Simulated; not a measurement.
# ThCl6Cs2, a composed functional: a self-consistent calculation at fixed positions

Program: an electronic-structure code (development build), plane waves with its own PAW datasets. The cell is strained, with displaced atoms. It was generated, and needn't be a real material.

## Input

Lengths are in Å, energies in eV and positions fractional. Keys for the starting density, mixing and convergence are left out.

```yaml
crystal:
  lattice:
    - [7.634524, 0.168816, -0.032385]
    - [-3.671063, 6.255658, 0.093159]
    - [-0.025682, 0.070477, 6.095979]
  atoms:
    - { symbol: Th, position: [0.036565, 0.015562, 0.991625] }
    - { symbol: Cl, position: [0.139442, 0.807911, 0.257465] }
    - { symbol: Cl, position: [0.161167, 0.316503, 0.271839] }
    - { symbol: Cl, position: [0.617345, 0.800581, 0.264845] }
    - { symbol: Cl, position: [0.791629, 0.132828, 0.752029] }
    - { symbol: Cl, position: [0.347822, 0.195273, 0.70969] }
    - { symbol: Cl, position: [0.822003, 0.687031, 0.738131] }
    - { symbol: Cs, position: [0.36057, 0.70488, 0.774427] }
    - { symbol: Cs, position: [0.631697, 0.307419, 0.269824] }
kpoints:
  mp_grid: { grid: [3, 3, 3], shift: [0.0, 0.5, 0.5] }
magnetization:
  spin_polarized: false
scf:
  occupations: { method: gaussian, width: 0.1834 }
  lower_state_search: "off"
hamiltonian:
  pseudopotentials: { kind: paw }
  xc:
    exchange: { pbe: { weight: 1.0, kappa: 0.755, mu: 0.1406 } }
    correlation: { pbe: { weight: 1.0, beta: 0.0422 } }
basis:
  ecutwfc: 420
```

## Result

- Free energy: -30715.3695 eV per cell, -3412.8188 eV per atom (its zero depends on the PAW datasets)
- Energy extrapolated to zero smearing: -30715.3695 eV per cell
- Valence electrons: 72
- k-points at the start of the run: 14
- Spin: not polarised

Electrons near each atom are the smooth valence density's integral over a sphere (radii in Å: Th 1.40, Cl 1.28, Cs 1.40). The spheres may overlap, only waves up to 11 Å⁻¹ are summed, and the values aren't ionic charges.

| Atom | Electrons |
|---|---|
| Th 1 | 8.55 |
| Cl 2 | 6.25 |
| Cl 3 | 6.23 |
| Cl 4 | 6.16 |
| Cl 5 | 6.20 |
| Cl 6 | 6.22 |
| Cl 7 | 6.22 |
| Cs 8 | 6.68 |
| Cs 9 | 6.68 |

Long-wave Fourier components of the smooth valence density, as its integral over the cell times exp(-iG·r), in electrons:

| h k l | d, Å | Re | Im |
|---|---|---|---|
| 1 0 0 | 6.670 | 3.04 | -1.45 |
| 1 -1 0 | 6.408 | 9.15 | -0.59 |
| 0 1 0 | 6.334 | 9.95 | 0.69 |
| 0 0 1 | 6.095 | 5.26 | 0.29 |
| 1 0 1 | 4.509 | 4.37 | -2.27 |
| 1 0 -1 | 4.489 | 9.47 | -0.56 |
| 1 -1 -1 | 4.461 | 5.66 | 0.15 |
| 0 1 1 | 4.445 | 5.53 | 4.03 |
| 1 -1 1 | 4.373 | 4.17 | 1.68 |
| 0 1 -1 | 4.340 | 7.03 | -1.01 |
| 2 -1 0 | 3.814 | 5.09 | -4.41 |
| 1 1 0 | 3.767 | 4.14 | 0.19 |
| 1 -2 0 | 3.626 | 4.76 | 2.07 |
| 2 0 0 | 3.335 | -6.26 | -4.78 |

This state isn't known to be the ground state.
